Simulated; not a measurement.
# PbIrDy3, a composed functional: a self-consistent calculation at fixed positions

Program: an electronic-structure code (development build), plane waves with its own PAW datasets. The cell is a known structure type with other elements put in, at an estimated volume. It was generated, and needn't be a real material.

## Input

Lengths are in Å, energies in eV and positions fractional. Keys for the starting density, mixing and convergence are left out.

```yaml
crystal:
  lattice:
    - [5.08836225, 0.0, 0.0]
    - [0.0, 5.08836225, 0.0]
    - [0.0, 0.0, 5.08836225]
  atoms:
    - { symbol: Pb, position: [0.5, 0.5, 0.5] }
    - { symbol: Ir, position: [0.0, 0.0, 0.0] }
    - { symbol: Dy, position: [0.0, 0.5, 0.5] }
    - { symbol: Dy, position: [0.5, 0.0, 0.5] }
    - { symbol: Dy, position: [0.5, 0.5, 0.0] }
kpoints:
  mp_grid: { grid: [4, 4, 4], shift: [0.0, 0.0, 0.0] }
magnetization:
  spin_polarized: false
scf:
  occupations: { method: cold, width: 0.0381 }
  lower_state_search: "off"
hamiltonian:
  pseudopotentials: { kind: paw }
  xc: { exchange: pbe, correlation: lyp }
basis:
  ecutwfc: 420
```

## Result

- Free energy: -55583.3638 eV per cell, -11116.6728 eV per atom (its zero depends on the PAW datasets)
- Energy extrapolated to zero smearing: -55583.3600 eV per cell
- Valence electrons: 91
- k-points at the start of the run: 10
- Spin: not polarised

Electrons near each atom are the smooth valence density's integral over a sphere (radii in Å: Pb 1.40, Ir 1.40, Dy 1.40). The spheres may overlap, only waves up to 11 Å⁻¹ are summed, and the values aren't ionic charges.

| Atom | Electrons |
|---|---|
| Pb 1 | 13.14 |
| Ir 2 | 15.56 |
| Dy 3 | 18.19 |
| Dy 4 | 18.19 |
| Dy 5 | 18.19 |

Long-wave Fourier components of the smooth valence density, as its integral over the cell times exp(-iG·r), in electrons:

| h k l | d, Å | Re | Im |
|---|---|---|---|
| 0 0 1 | 5.088 | -13.6 | 0.00 |
| 0 1 0 | 5.088 | -13.6 | 0.00 |
| 1 0 0 | 5.088 | -13.6 | 0.00 |
| 0 1 1 | 3.598 | 6.46 | 0.00 |
| 0 1 -1 | 3.598 | 6.46 | 0.00 |
| 1 0 1 | 3.598 | 6.46 | 0.00 |
| 1 0 -1 | 3.598 | 6.46 | 0.00 |
| 1 1 0 | 3.598 | 6.46 | 0.00 |
| 1 -1 0 | 3.598 | 6.46 | 0.00 |
| 1 1 1 | 2.938 | 39.9 | 0.00 |
| 1 1 -1 | 2.938 | 39.9 | 0.00 |
| 1 -1 1 | 2.938 | 39.9 | 0.00 |
| 1 -1 -1 | 2.938 | 39.9 | 0.00 |
| 0 0 2 | 2.544 | 47.8 | 0.00 |

A later search on this cell and these settings reached a state 44 meV per atom lower, so the state above isn't the ground state.
